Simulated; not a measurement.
# CdN2Br2, PBE: a self-consistent calculation at fixed positions

Program: an electronic-structure code (development build), plane waves with its own PAW datasets. The cell matches entry 9008056 of the Crystallography Open Database, at 1.021 times its volume per atom.

## Input

Lengths are in Å, energies in eV and positions fractional. Keys for the starting density, mixing and convergence are left out.

```yaml
crystal:
  lattice:
    - [-4.158136, 0.0, 0.0]
    - [0.0, -4.304124, 4.304124]
    - [0.0, 4.304124, 4.304124]
  atoms:
    - { symbol: Cd, position: [0.0, 0.0, 0.0] }
    - { symbol: "N", position: [0.0, 0.75, 0.25] }
    - { symbol: "N", position: [0.0, 0.25, 0.75] }
    - { symbol: Br, position: [0.5, 0.233, 0.233] }
    - { symbol: Br, position: [0.5, 0.767, 0.767] }
kpoints:
  mp_grid: { grid: [4, 3, 3], shift: [0.0, 0.5, 0.5] }
magnetization:
  spin_polarized: false
scf:
  occupations: { method: fermi_dirac }
  lower_state_search: "off"
hamiltonian:
  pseudopotentials: { kind: paw }
  xc: pbe
basis:
  ecutwfc: 420
```

## Result

- Free energy: -14577.5605 eV per cell, -2915.5121 eV per atom (its zero depends on the PAW datasets)
- Energy extrapolated to zero smearing: -14577.3118 eV per cell
- Valence electrons: 44
- k-points at the start of the run: 12
- Spin: not polarised

Electrons near each atom are the smooth valence density's integral over a sphere (radii in Å: Cd 1.40, N 1.02, Br 1.40). The spheres may overlap, only waves up to 11 Å⁻¹ are summed, and the values aren't ionic charges.

| Atom | Electrons |
|---|---|
| Cd 1 | 18.73 |
| N 2 | 4.16 |
| N 3 | 4.16 |
| Br 4 | 5.85 |
| Br 5 | 5.85 |

Long-wave Fourier components of the smooth valence density, as its integral over the cell times exp(-iG·r), in electrons:

| h k l | d, Å | Re | Im |
|---|---|---|---|
| 0 0 1 | 6.087 | 18.9 | 0.00 |
| 0 1 0 | 6.087 | 18.9 | 0.00 |
| 0 1 1 | 4.304 | 15.3 | 0.00 |
| 0 1 -1 | 4.304 | 17.0 | 0.00 |
| 1 0 0 | 4.158 | 15.0 | 0.00 |
| 1 0 1 | 3.433 | 13.7 | 0.00 |
| 1 0 -1 | 3.433 | 13.7 | 0.00 |
| 1 1 0 | 3.433 | 13.7 | 0.00 |
| 1 -1 0 | 3.433 | 13.7 | 0.00 |
| 0 0 2 | 3.043 | 1.57 | 0.00 |
| 0 2 0 | 3.043 | 1.57 | 0.00 |
| 1 1 1 | 2.990 | 25.2 | 0.00 |
| 1 1 -1 | 2.990 | 1.51 | 0.00 |
| 1 -1 1 | 2.990 | 1.51 | 0.00 |

This state isn't known to be the ground state.
